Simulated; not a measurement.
# Ge2Au2Y2, PBE: a self-consistent calculation at fixed positions

Program: an electronic-structure code (development build), plane waves with its own PAW datasets. The cell matches entry 1510171 of the Crystallography Open Database, at 1.019 times its volume per atom.

## Input

Lengths are in Å, energies in eV and positions fractional. Keys for the starting density, mixing and convergence are left out.

```yaml
crystal:
  lattice:
    - [2.218988, 3.843397, 0.0]
    - [-2.218988, 3.843397, 0.0]
    - [0.0, 0.0, 7.354962]
  atoms:
    - { symbol: Ge, position: [0.3333, 0.3334, 0.825] }
    - { symbol: Ge, position: [0.6666, 0.6667, 0.325] }
    - { symbol: Au, position: [0.3333, 0.3334, 0.25] }
    - { symbol: Au, position: [0.6666, 0.6667, 0.75] }
    - { symbol: "Y", position: [0.0, 0.0, 0.0341] }
    - { symbol: "Y", position: [0.0, 0.0, 0.5341] }
kpoints:
  mp_grid: { grid: [5, 5, 3], shift: [0.0, 0.0, 0.0] }
magnetization:
  spin_polarized: false
scf:
  occupations: { method: fermi_dirac, width: 0.0756 }
  lower_state_search: "off"
hamiltonian:
  pseudopotentials: { kind: paw }
  xc: pbe
basis:
  ecutwfc: 420
```

## Result

- Free energy: -42591.0741 eV per cell, -7098.5123 eV per atom (its zero depends on the PAW datasets)
- Energy extrapolated to zero smearing: -42591.0598 eV per cell
- Valence electrons: 88
- k-points at the start of the run: 24
- Spin: not polarised

Electrons near each atom are the smooth valence density's integral over a sphere (radii in Å: Ge 1.40, Au 1.40, Y 1.40). The spheres may overlap, only waves up to 11 Å⁻¹ are summed, and the values aren't ionic charges.

| Atom | Electrons |
|---|---|
| Ge 1 | 13.06 |
| Ge 2 | 13.06 |
| Au 3 | 18.04 |
| Au 4 | 18.04 |
| Y 5 | 8.86 |
| Y 6 | 8.86 |

Long-wave Fourier components of the smooth valence density, as its integral over the cell times exp(-iG·r), in electrons:

| h k l | d, Å | Re | Im |
|---|---|---|---|
| 0 1 0 | 3.843 | -11.7 | 0.01 |
| 1 0 0 | 3.843 | -11.7 | -0.01 |
| 1 1 0 | 3.843 | -11.6 | 0.00 |
| 0 0 2 | 3.678 | -28.1 | 12.1 |
| 0 1 1 | 3.406 | -6.46 | -8.20 |
| 0 1 -1 | 3.406 | 6.45 | -8.20 |
| 1 0 1 | 3.406 | -6.45 | -8.20 |
| 1 0 -1 | 3.406 | 6.46 | -8.20 |
| 1 1 1 | 3.406 | 6.46 | 8.20 |
| 1 1 -1 | 3.406 | -6.46 | 8.20 |
| 0 1 2 | 2.657 | 23.7 | -11.0 |
| 0 1 -2 | 2.657 | 23.7 | 11.0 |
| 1 0 2 | 2.657 | 23.7 | -11.0 |
| 1 0 -2 | 2.657 | 23.7 | 11.0 |

This state isn't known to be the ground state.
